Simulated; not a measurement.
# Au3Ga3Mg3, r2SCAN: a self-consistent calculation at fixed positions

Program: an electronic-structure code (development build), plane waves with its own PAW datasets. The cell is a crystal's, with a point defect. It was generated, and needn't be a real material.

## Input

Lengths are in Å, energies in eV and positions fractional. Keys for the starting density, mixing and convergence are left out.

```yaml
crystal:
  lattice:
    - [7.361328, -0.026436, 0.001195]
    - [-3.703558, 6.426803, -0.001267]
    - [0.000547, -0.000354, 3.393094]
  atoms:
    - { symbol: Au, position: [0.047253, 0.054389, 0.974394] }
    - { symbol: Au, position: [0.305288, 0.665786, 0.524666] }
    - { symbol: Ga, position: [0.647352, 0.285532, 0.424672] }
    - { symbol: Au, position: [0.256034, 0.997006, 0.460446] }
    - { symbol: Ga, position: [0.70691, 0.723916, 0.534057] }
    - { symbol: Ga, position: [0.014278, 0.29151, 0.456399] }
    - { symbol: Mg, position: [0.61694, 0.972647, 0.986234] }
    - { symbol: Mg, position: [0.383669, 0.386844, 0.013415] }
    - { symbol: Mg, position: [0.994538, 0.614057, 0.956022] }
kpoints:
  mp_grid: { grid: [3, 3, 5], shift: [0.5, 0.5, 0.0] }
magnetization:
  spin_polarized: false
scf:
  occupations: { method: fermi_dirac }
  lower_state_search: "off"
hamiltonian:
  pseudopotentials: { kind: paw }
  xc: r2scan
basis:
  ecutwfc: 500
```

## Result

- Free energy: -56641.7773 eV per cell, -6293.5308 eV per atom (its zero depends on the PAW datasets)
- Energy extrapolated to zero smearing: -56641.7254 eV per cell
- Valence electrons: 126
- k-points at the start of the run: 23
- Spin: not polarised

Electrons near each atom are the smooth valence density's integral over a sphere (radii in Å: Au 1.40, Ga 1.40, Mg 1.40). The spheres may overlap, only waves up to 11 Å⁻¹ are summed, and the values aren't ionic charges.

| Atom | Electrons |
|---|---|
| Au 1 | 18.29 |
| Au 2 | 18.06 |
| Ga 3 | 12.08 |
| Au 4 | 18.18 |
| Ga 5 | 11.94 |
| Ga 6 | 12.23 |
| Mg 7 | 8.96 |
| Mg 8 | 9.04 |
| Mg 9 | 8.93 |

Long-wave Fourier components of the smooth valence density, as its integral over the cell times exp(-iG·r), in electrons:

| h k l | d, Å | Re | Im |
|---|---|---|---|
| 0 1 0 | 6.413 | 12.0 | -0.42 |
| 1 -1 0 | 6.404 | 4.06 | 1.87 |
| 1 0 0 | 6.365 | 6.88 | -17.7 |
| 1 -2 0 | 3.709 | 15.7 | -5.76 |
| 1 1 0 | 3.686 | 9.26 | -12.3 |
| 2 -1 0 | 3.681 | 6.40 | 2.99 |
| 0 0 1 | 3.393 | -18.0 | -2.05 |
| 0 2 0 | 3.207 | -0.80 | -10.1 |
| 2 -2 0 | 3.202 | 2.54 | -1.01 |
| 2 0 0 | 3.182 | -4.28 | -13.1 |
| 0 1 -1 | 2.999 | 18.4 | -4.27 |
| 0 1 1 | 2.999 | -3.63 | -6.68 |
| 1 -1 1 | 2.999 | 10.8 | 4.16 |
| 1 -1 -1 | 2.998 | 19.8 | -2.84 |

This state isn't known to be the ground state.
